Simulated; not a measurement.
# N2ScSr, r2SCAN: a self-consistent calculation at fixed positions

Program: an electronic-structure code (development build), plane waves with its own PAW datasets. The cell is a known structure type with other elements put in, then strained and with its atoms displaced. It was generated, and needn't be a real material.

## Input

Lengths are in Å, energies in eV and positions fractional. Keys for the starting density, mixing and convergence are left out.

```yaml
crystal:
  lattice:
    - [1.754748, 3.002111, -0.018281]
    - [-1.700145, 2.970586, 0.00901]
    - [-1.763452, 0.970837, 5.686785]
  atoms:
    - { symbol: "N", position: [0.225843, 0.523317, 0.724232] }
    - { symbol: "N", position: [0.679708, 0.503384, 0.29415] }
    - { symbol: Sc, position: [0.506057, 0.028397, 0.475047] }
    - { symbol: Sr, position: [0.05417, 0.95962, 0.995987] }
kpoints:
  mp_grid: { grid: [6, 6, 3], shift: [0.0, 0.5, 0.0] }
magnetization:
  spin_polarized: false
scf:
  occupations: { method: fermi_dirac, width: 0.0523 }
  lower_state_search: "off"
hamiltonian:
  pseudopotentials: { kind: paw }
  xc: r2scan
basis:
  ecutwfc: 500
```

## Result

- Free energy: -6468.9614 eV per cell, -1617.2404 eV per atom (its zero depends on the PAW datasets)
- Energy extrapolated to zero smearing: -6468.9434 eV per cell
- Valence electrons: 31
- k-points at the start of the run: 54
- Spin: not polarised

Electrons near each atom are the smooth valence density's integral over a sphere (radii in Å: N 1.02, Sc 1.40, Sr 1.40). The spheres may overlap, only waves up to 11 Å⁻¹ are summed, and the values aren't ionic charges.

| Atom | Electrons |
|---|---|
| N 1 | 4.70 |
| N 2 | 4.86 |
| Sc 3 | 9.75 |
| Sr 4 | 8.33 |

Long-wave Fourier components of the smooth valence density, as its integral over the cell times exp(-iG·r), in electrons:

| h k l | d, Å | Re | Im |
|---|---|---|---|
| 0 0 1 | 5.674 | -3.26 | -1.10 |
| 1 0 0 | 2.960 | -2.84 | -1.53 |
| 1 1 0 | 2.942 | -0.02 | 1.21 |
| 0 1 1 | 2.929 | -0.67 | 1.28 |
| 1 0 -1 | 2.855 | 4.18 | -4.95 |
| 0 0 2 | 2.837 | 4.03 | 2.81 |
| 1 1 1 | 2.815 | 3.74 | -1.66 |
| 0 1 0 | 2.791 | 3.44 | 0.57 |
| 0 1 2 | 2.448 | 13.7 | 0.65 |
| 1 1 -1 | 2.448 | 13.3 | -0.83 |
| 1 0 1 | 2.442 | 14.0 | 0.90 |
| 1 0 -2 | 2.274 | 0.89 | 1.61 |
| 1 1 2 | 2.242 | -0.63 | -0.39 |
| 0 1 -1 | 2.223 | -0.21 | 2.13 |

This state isn't known to be the ground state.
